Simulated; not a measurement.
# TbPb3, LDA with spin-orbit coupling: a self-consistent calculation at fixed positions

Program: an electronic-structure code (development build), plane waves with its own PAW datasets. The cell is a known structure type with other elements put in, then strained and with its atoms displaced. It was generated, and needn't be a real material.

## Input

Lengths are in Å, energies in eV and positions fractional. Keys for the starting density, mixing and convergence are left out.

```yaml
crystal:
  lattice:
    - [4.793172, -0.011135, -0.002056]
    - [-0.011135, 4.842989, -0.012266]
    - [-0.002056, -0.012266, 4.819092]
  atoms:
    - { symbol: Tb, position: [0.987534, 0.995533, 0.993063], spin: 6, spin_axis: [1.0, -0.00232, -0.00043] }
    - { symbol: Pb, position: [0.995886, 0.494521, 0.485561] }
    - { symbol: Pb, position: [0.499525, 0.9958, 0.497405] }
    - { symbol: Pb, position: [0.493674, 0.487865, 0.997548] }
kpoints:
  mp_grid: { grid: [4, 4, 4], shift: [0.0, 0.5, 0.5] }
magnetization:
  noncollinear: true
  spin_orbit: true
scf:
  occupations: { method: fermi_dirac, width: 0.0737 }
hamiltonian:
  pseudopotentials: { kind: paw_fr }
  xc: lda
basis:
  ecutwfc: 420
```

## Result

- Free energy: -44663.8546 eV per cell, -11165.9636 eV per atom (its zero depends on the PAW datasets)
- Energy extrapolated to zero smearing: -44663.7664 eV per cell
- Valence electrons: 61
- k-points at the start of the run: 64
- Spin: spinor wavefunctions
- Total spin moment of the cell: about (3.5, 3.1, 3.1) μB

Electrons near each atom are the smooth valence density's integral over a sphere (radii in Å: Tb 1.40, Pb 1.40). The spheres may overlap, only waves up to 11 Å⁻¹ are summed, and the values aren't ionic charges. The spin moments are the program's own, under a smooth weight round each atom that overlaps its neighbours', so an atom can show some of a neighbour's spin and they needn't add up to the total.

| Atom | Electrons | Spin moment (x, y, z), μB |
|---|---|---|
| Tb 1 | 16.73 | 3.39, 2.95, 3.01 |
| Pb 2 | 12.12 | 0.00, 0.00, 0.00 |
| Pb 3 | 12.12 | -0.01, 0.00, 0.00 |
| Pb 4 | 12.12 | -0.01, 0.00, 0.00 |

Long-wave Fourier components of the smooth valence density, as its integral over the cell times exp(-iG·r), in electrons:

| h k l | d, Å | Re | Im |
|---|---|---|---|
| 0 1 0 | 4.843 | 4.44 | -0.48 |
| 0 0 1 | 4.819 | 4.43 | -0.32 |
| 1 0 0 | 4.793 | 4.37 | 1.00 |
| 0 1 -1 | 3.425 | 4.08 | -1.28 |
| 1 -1 0 | 3.415 | 4.06 | 0.60 |
| 0 1 1 | 3.407 | 4.02 | 0.81 |
| 1 0 -1 | 3.400 | 4.08 | 0.67 |
| 1 1 0 | 3.399 | 3.96 | 1.55 |
| 1 0 1 | 3.397 | 4.04 | 0.24 |
| 1 -1 1 | 2.790 | 31.5 | 1.39 |
| 1 1 -1 | 2.783 | 31.4 | 1.25 |
| 1 -1 -1 | 2.782 | 31.4 | -1.24 |
| 1 1 1 | 2.772 | 31.1 | 3.86 |
| 0 2 0 | 2.421 | 26.7 | 2.10 |

This state isn't known to be the ground state. An open f shell has many self-consistent states, and a run often ends in a higher one.
